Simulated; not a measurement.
# CoS3Mo2, r2SCAN: a self-consistent calculation at fixed positions

Program: an electronic-structure code (development build), plane waves with its own PAW datasets. The system is an isolated atom, molecule or cluster in a periodic box.

## Input

Lengths are in Å, energies in eV and positions fractional. Keys for the starting density, mixing and convergence are left out.

```yaml
crystal:
  lattice:
    - [14.864523, 0.0, 0.0]
    - [0.0, 12.547878, 0.0]
    - [0.0, 0.0, 11.981328]
  atoms:
    - { symbol: Co, position: [0.570443745, 0.410171725, 0.441064544] }
    - { symbol: S, position: [0.454197519, 0.525334001, 0.414616747] }
    - { symbol: Mo, position: [0.34268753, 0.578182096, 0.538807408] }
    - { symbol: Mo, position: [0.527370499, 0.60410361, 0.554231628] }
    - { symbol: S, position: [0.334195679, 0.39589639, 0.585383253] }
    - { symbol: S, position: [0.665804321, 0.561198393, 0.461197893] }
kpoints:
  mp_grid: { grid: [1, 1, 1], shift: [0.0, 0.0, 0.0] }
magnetization:
  spin_polarized: false
scf:
  occupations: { method: fermi_dirac }
  lower_state_search: "off"
hamiltonian:
  pseudopotentials: { kind: paw }
  xc: r2scan
total_charge: 1
basis:
  ecutwfc: 500
```

## Result

- Free energy: -17768.3842 eV per cell, -2961.3974 eV per atom (its zero depends on the PAW datasets)
- Energy extrapolated to zero smearing: -17768.2150 eV per cell
- Valence electrons: 62
- k-points at the start of the run: 1
- Spin: not polarised

Electrons near each atom are the smooth valence density's integral over a sphere (radii in Å: Co 1.39, S 1.32, Mo 1.40). The spheres may overlap, only waves up to 11 Å⁻¹ are summed, and the values aren't ionic charges.

| Atom | Electrons |
|---|---|
| Co 1 | 16.13 |
| S 2 | 5.52 |
| Mo 3 | 12.43 |
| Mo 4 | 12.46 |
| S 5 | 5.04 |
| S 6 | 5.16 |

Long-wave Fourier components of the smooth valence density, as its integral over the cell times exp(-iG·r), in electrons:

| h k l | d, Å | Re | Im |
|---|---|---|---|
| 1 0 0 | 14.864 | -46.8 | -3.36 |
| 0 1 0 | 12.548 | -51.6 | 4.90 |
| 0 0 1 | 11.981 | -55.6 | 0.19 |
| 1 1 0 | 9.588 | 41.6 | -0.70 |
| 1 -1 0 | 9.588 | 36.1 | 6.17 |
| 1 0 1 | 9.328 | 49.1 | 3.91 |
| 1 0 -1 | 9.328 | 34.9 | 1.21 |
| 0 1 1 | 8.665 | 42.1 | -4.18 |
| 0 1 -1 | 8.665 | 50.5 | -5.44 |
| 1 1 1 | 7.486 | -39.2 | -2.25 |
| 1 1 -1 | 7.486 | -36.2 | 4.54 |
| 1 -1 1 | 7.486 | -42.2 | -5.50 |
| 1 -1 -1 | 7.486 | -21.8 | -5.20 |
| 2 0 0 | 7.432 | 16.2 | -2.02 |

This state isn't known to be the ground state.
